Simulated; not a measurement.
# O6RhMoSr2, r2SCAN +U: a self-consistent calculation at fixed positions

Program: an electronic-structure code (development build), plane waves with its own PAW datasets. The cell is a known structure type with other elements put in, then strained and with its atoms displaced. It was generated, and needn't be a real material.

## Input

Lengths are in Å, energies in eV and positions fractional. Keys for the starting density, mixing and convergence are left out.

```yaml
crystal:
  lattice:
    - [0.00747, 5.531854, 0.006963]
    - [5.567525, 0.00747, 0.058499]
    - [2.745882, 2.764709, -3.940413]
  atoms:
    - { symbol: O, position: [0.204707, 0.226034, 0.541338] }
    - { symbol: O, position: [0.756403, 0.784939, 0.475662] }
    - { symbol: Rh, position: [0.474342, 0.457653, 0.062531] }
    - { symbol: Mo, position: [0.046255, 0.017901, 0.982179] }
    - { symbol: Sr, position: [0.735848, 0.27888, 0.488757] }
    - { symbol: Sr, position: [0.249975, 0.784871, 0.493853] }
    - { symbol: O, position: [0.168665, 0.214298, 0.076436] }
    - { symbol: O, position: [0.226114, 0.778841, 0.973557] }
    - { symbol: O, position: [0.757891, 0.747129, 0.991739] }
    - { symbol: O, position: [0.753644, 0.191216, 0.974473] }
kpoints:
  mp_grid: { grid: [4, 4, 5], shift: [0.0, 0.5, 0.0] }
magnetization:
  spin_polarized: true
scf:
  occupations: { method: fermi_dirac, width: 0.0666 }
hamiltonian:
  pseudopotentials: { kind: paw }
  xc: r2scan
  hubbard:
    projectors: all-electron-ortho-atomic
    sites:
      - { species: Mo, l: d, u: 2.63, j: 0.59 }
      - { species: Rh, l: d, u: 3.91, j: 0.73 }
    double_counting: amf
basis:
  ecutwfc: 500
```

## Result

- Free energy: -21910.1382 eV per cell, -2191.0138 eV per atom (its zero depends on the PAW datasets)
- Energy extrapolated to zero smearing: -21910.1381 eV per cell
- Valence electrons: 87
- k-points at the start of the run: 40
- Spin: collinear
- Total spin moment of the cell: about 1.0 μB

Electrons near each atom are the smooth valence density's integral over a sphere (radii in Å: O 0.95, Rh 1.40, Mo 1.40, Sr 1.40). The spheres may overlap, only waves up to 11 Å⁻¹ are summed, and the values aren't ionic charges. The spin moments are the program's own, from other spheres that don't overlap.

| Atom | Electrons | Spin moment, μB |
|---|---|---|
| O 1 | 5.95 | 0.00 |
| O 2 | 5.73 | 0.01 |
| Rh 3 | 16.44 | 0.58 |
| Mo 4 | 15.15 | 0.06 |
| Sr 5 | 8.06 | 0.00 |
| Sr 6 | 8.06 | 0.00 |
| O 7 | 5.97 | 0.01 |
| O 8 | 5.97 | 0.02 |
| O 9 | 5.74 | 0.00 |
| O 10 | 5.81 | 0.03 |

Long-wave Fourier components of the smooth valence density, as its integral over the cell times exp(-iG·r), in electrons:

| h k l | d, Å | Re | Im |
|---|---|---|---|
| 0 1 0 | 4.605 | 3.39 | -4.31 |
| 1 0 0 | 4.545 | 1.34 | -3.80 |
| 1 0 1 | 4.535 | -0.77 | 1.79 |
| 0 1 1 | 4.515 | -2.39 | 2.59 |
| 0 0 1 | 3.973 | 18.8 | -4.40 |
| 1 1 1 | 3.929 | 19.3 | 1.15 |
| 1 -1 0 | 3.919 | 20.7 | -2.92 |
| 1 1 0 | 2.817 | 16.8 | -2.05 |
| 1 -1 1 | 2.808 | 16.0 | -5.61 |
| 0 2 1 | 2.783 | 17.6 | -6.13 |
| 1 -1 -1 | 2.772 | 15.5 | 4.70 |
| 1 1 2 | 2.771 | 14.8 | -0.39 |
| 2 0 1 | 2.766 | 16.5 | -5.48 |
| 0 1 -1 | 2.411 | 0.59 | -6.00 |

This state isn't known to be the ground state.
